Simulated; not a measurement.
# Cs2Re2Au2Se6, r2SCAN with spin-orbit coupling: a self-consistent calculation at fixed positions

Program: an electronic-structure code (development build), plane waves with its own PAW datasets. The cell is a known structure type with other elements put in, then strained and with its atoms displaced. It was generated, and needn't be a real material.

## Input

Lengths are in Å, energies in eV and positions fractional. Keys for the starting density, mixing and convergence are left out.

```yaml
crystal:
  lattice:
    - [4.028662, 0.002775, 0.010969]
    - [2.00918, -7.420578, -0.021864]
    - [-0.028193, -0.037873, -10.272444]
  atoms:
    - { symbol: Cs, position: [0.757559, 0.512352, 0.754633] }
    - { symbol: Cs, position: [0.244425, 0.493522, 0.246618] }
    - { symbol: Re, position: [0.005416, 0.992329, 0.000549] }
    - { symbol: Re, position: [0.005463, 0.998437, 0.494264] }
    - { symbol: Au, position: [0.459592, 0.081137, 0.756258] }
    - { symbol: Au, position: [0.546888, 0.928596, 0.255167] }
    - { symbol: Se, position: [0.048641, 0.882166, 0.750395] }
    - { symbol: Se, position: [0.946949, 0.119579, 0.252871] }
    - { symbol: Se, position: [0.368181, 0.245481, 0.965262] }
    - { symbol: Se, position: [0.624236, 0.756294, 0.457243] }
    - { symbol: Se, position: [0.619905, 0.754492, 0.041442] }
    - { symbol: Se, position: [0.389058, 0.238722, 0.540182] }
kpoints:
  mp_grid: { grid: [5, 3, 2], shift: [0.5, 0.0, 0.0] }
magnetization:
  noncollinear: true
  spin_orbit: true
scf:
  occupations: { method: fermi_dirac }
hamiltonian:
  pseudopotentials: { kind: paw_fr }
  xc: r2scan
basis:
  ecutwfc: 500
```

## Result

- Free energy: -92186.2833 eV per cell, -7682.1903 eV per atom (its zero depends on the PAW datasets)
- Energy extrapolated to zero smearing: -92186.1446 eV per cell
- Valence electrons: 182
- k-points at the start of the run: 16
- Spin: spinor wavefunctions, with every site's spin moment under 0.01 μB

Electrons near each atom are the smooth valence density's integral over a sphere (radii in Å: Cs 1.40, Re 1.40, Au 1.40, Se 1.40). The spheres may overlap, only waves up to 11 Å⁻¹ are summed, and the values aren't ionic charges.

| Atom | Electrons |
|---|---|
| Cs 1 | 6.71 |
| Cs 2 | 6.71 |
| Re 3 | 13.21 |
| Re 4 | 13.24 |
| Au 5 | 18.04 |
| Au 6 | 18.08 |
| Se 7 | 15.20 |
| Se 8 | 15.25 |
| Se 9 | 15.09 |
| Se 10 | 15.13 |
| Se 11 | 15.08 |
| Se 12 | 15.08 |

Long-wave Fourier components of the smooth valence density, as its integral over the cell times exp(-iG·r), in electrons:

| h k l | d, Å | Re | Im |
|---|---|---|---|
| 0 0 1 | 10.272 | 0.46 | -1.42 |
| 0 1 0 | 7.422 | 67.4 | -0.01 |
| 0 1 1 | 6.037 | 8.19 | -0.71 |
| 0 1 -1 | 5.995 | -10.5 | 0.78 |
| 0 0 2 | 5.136 | 1.35 | 3.08 |
| 0 1 2 | 4.238 | -12.2 | 3.31 |
| 0 1 -2 | 4.209 | -11.1 | -2.05 |
| 1 0 0 | 3.889 | -18.6 | 0.28 |
| 1 1 0 | 3.887 | -21.3 | 1.30 |
| 0 2 0 | 3.711 | -3.45 | -0.91 |
| 1 0 -1 | 3.646 | -14.5 | -1.81 |
| 1 1 -1 | 3.639 | 14.9 | -0.46 |
| 1 1 1 | 3.631 | -16.4 | -0.32 |
| 1 0 1 | 3.629 | 15.5 | -1.62 |

A later search on this cell and these settings reached a state 65 meV per atom lower, so the state above isn't the ground state.
